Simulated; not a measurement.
# Ho2Li4, PBE: a self-consistent calculation at fixed positions

Program: an electronic-structure code (development build), plane waves with its own PAW datasets. The cell is a known structure type with other elements put in, at an estimated volume. It was generated, and needn't be a real material.

## Input

Lengths are in Å, energies in eV and positions fractional. Keys for the starting density, mixing and convergence are left out.

```yaml
crystal:
  lattice:
    - [1.92948256, 3.34196551, 0.0]
    - [5.78844769, -3.34196551, 0.0]
    - [0.0, 0.0, 3.71454155]
  atoms:
    - { symbol: Ho, position: [0.0, 0.0, 0.0], spin: 4.0 }
    - { symbol: Ho, position: [0.5, 0.5, 0.0], spin: -4.0 }
    - { symbol: Li, position: [0.0, 0.3333, 0.5], spin: 0.0 }
    - { symbol: Li, position: [0.5, 0.8333, 0.5], spin: 0.0 }
    - { symbol: Li, position: [0.49995, 0.16665, 0.5], spin: 0.0 }
    - { symbol: Li, position: [0.99995, 0.66665, 0.5], spin: 0.0 }
kpoints:
  mp_grid: { grid: [5, 3, 5], shift: [0.0, 0.5, 0.5] }
magnetization:
  spin_polarized: true
scf:
  occupations: { method: fermi_dirac }
hamiltonian:
  pseudopotentials: { kind: paw }
  xc: pbe
basis:
  ecutwfc: 420
```

## Result

- Free energy: -23452.9783 eV per cell, -3908.8297 eV per atom (its zero depends on the PAW datasets)
- Energy extrapolated to zero smearing: -23452.8246 eV per cell
- Valence electrons: 54
- k-points at the start of the run: 38 (the crystal's symmetry wasn't imposed)
- Spin: collinear
- Total spin moment of the cell: about 0.0 μB

Electrons near each atom are the smooth valence density's integral over a sphere (radii in Å: Ho 1.40, Li 1.40). The spheres may overlap, only waves up to 11 Å⁻¹ are summed, and the values aren't ionic charges. The spin moments are the program's own, from other spheres that don't overlap.

| Atom | Electrons | Spin moment, μB |
|---|---|---|
| Ho 1 | 19.00 | 3.73 |
| Ho 2 | 19.00 | -3.73 |
| Li 3 | 3.14 | -0.01 |
| Li 4 | 3.14 | 0.01 |
| Li 5 | 3.14 | 0.01 |
| Li 6 | 3.14 | -0.01 |

Long-wave Fourier components of the smooth valence density, as its integral over the cell times exp(-iG·r), in electrons:

| h k l | d, Å | Re | Im |
|---|---|---|---|
| 0 0 1 | 3.715 | 22.2 | 0.00 |
| 1 -1 0 | 3.342 | 24.9 | 0.00 |
| 0 2 0 | 3.342 | 25.0 | 0.00 |
| 1 1 0 | 3.342 | 24.9 | 0.00 |
| 1 -1 1 | 2.484 | 26.6 | 0.00 |
| 1 -1 -1 | 2.484 | 26.6 | 0.00 |
| 0 2 1 | 2.484 | 26.7 | 0.00 |
| 0 2 -1 | 2.484 | 26.7 | 0.00 |
| 1 1 1 | 2.484 | 26.6 | 0.00 |
| 1 1 -1 | 2.484 | 26.6 | 0.00 |
| 1 -3 0 | 1.929 | 23.7 | 0.00 |
| 2 0 0 | 1.929 | 23.7 | 0.00 |
| 1 3 0 | 1.929 | 23.7 | 0.00 |
| 0 0 2 | 1.857 | 22.8 | 0.00 |

This state isn't known to be the ground state. An open f shell has many self-consistent states, and a run often ends in a higher one.
